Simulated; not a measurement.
# Mg2Sn2Te2, PBE: a self-consistent calculation at fixed positions

Program: an electronic-structure code (development build), plane waves with its own PAW datasets. The cell is a known structure type with other elements put in, at an estimated volume. It was generated, and needn't be a real material.

## Input

Lengths are in Å, energies in eV and positions fractional. Keys for the starting density, mixing and convergence are left out.

```yaml
crystal:
  lattice:
    - [4.785431, 0.0, 0.0]
    - [0.0, 4.785431, 0.0]
    - [0.0, 0.0, 7.953292]
  atoms:
    - { symbol: Mg, position: [0.0, 0.0, 0.0] }
    - { symbol: Mg, position: [0.5, 0.5, 0.0] }
    - { symbol: Sn, position: [0.0, 0.5, 0.667] }
    - { symbol: Sn, position: [0.5, 0.0, 0.333] }
    - { symbol: Te, position: [0.0, 0.5, 0.206] }
    - { symbol: Te, position: [0.5, 0.0, 0.794] }
kpoints:
  mp_grid: { grid: [4, 4, 3], shift: [0.0, 0.0, 0.5] }
magnetization:
  spin_polarized: false
scf:
  occupations: { method: gaussian, width: 0.0503 }
  lower_state_search: "off"
hamiltonian:
  pseudopotentials: { kind: paw }
  xc: pbe
basis:
  ecutwfc: 420
```

## Result

- Free energy: -29856.1665 eV per cell, -4976.0277 eV per atom (its zero depends on the PAW datasets)
- Energy extrapolated to zero smearing: -29856.1631 eV per cell
- Valence electrons: 80
- k-points at the start of the run: 12
- Spin: not polarised

Electrons near each atom are the smooth valence density's integral over a sphere (radii in Å: Mg 1.40, Sn 1.40, Te 1.40). The spheres may overlap, only waves up to 11 Å⁻¹ are summed, and the values aren't ionic charges.

| Atom | Electrons |
|---|---|
| Mg 1 | 8.88 |
| Mg 2 | 8.88 |
| Sn 3 | 11.98 |
| Sn 4 | 11.98 |
| Te 5 | 14.11 |
| Te 6 | 14.11 |

Long-wave Fourier components of the smooth valence density, as its integral over the cell times exp(-iG·r), in electrons:

| h k l | d, Å | Re | Im |
|---|---|---|---|
| 0 0 1 | 7.953 | 13.9 | 0.00 |
| 0 1 1 | 4.100 | 0.00 | 5.05 |
| 0 1 -1 | 4.100 | 0.00 | -5.05 |
| 1 0 1 | 4.100 | 0.00 | -5.05 |
| 1 0 -1 | 4.100 | 0.00 | 5.05 |
| 0 0 2 | 3.977 | -13.7 | 0.00 |
| 1 1 0 | 3.384 | -23.7 | 0.00 |
| 1 -1 0 | 3.384 | -23.7 | 0.00 |
| 1 1 1 | 3.114 | 17.2 | 0.00 |
| 1 1 -1 | 3.114 | 17.2 | 0.00 |
| 1 -1 1 | 3.114 | 17.2 | 0.00 |
| 1 -1 -1 | 3.114 | 17.2 | 0.00 |
| 0 1 2 | 3.058 | 0.00 | 24.2 |
| 0 1 -2 | 3.058 | 0.00 | -24.2 |

This state isn't known to be the ground state.
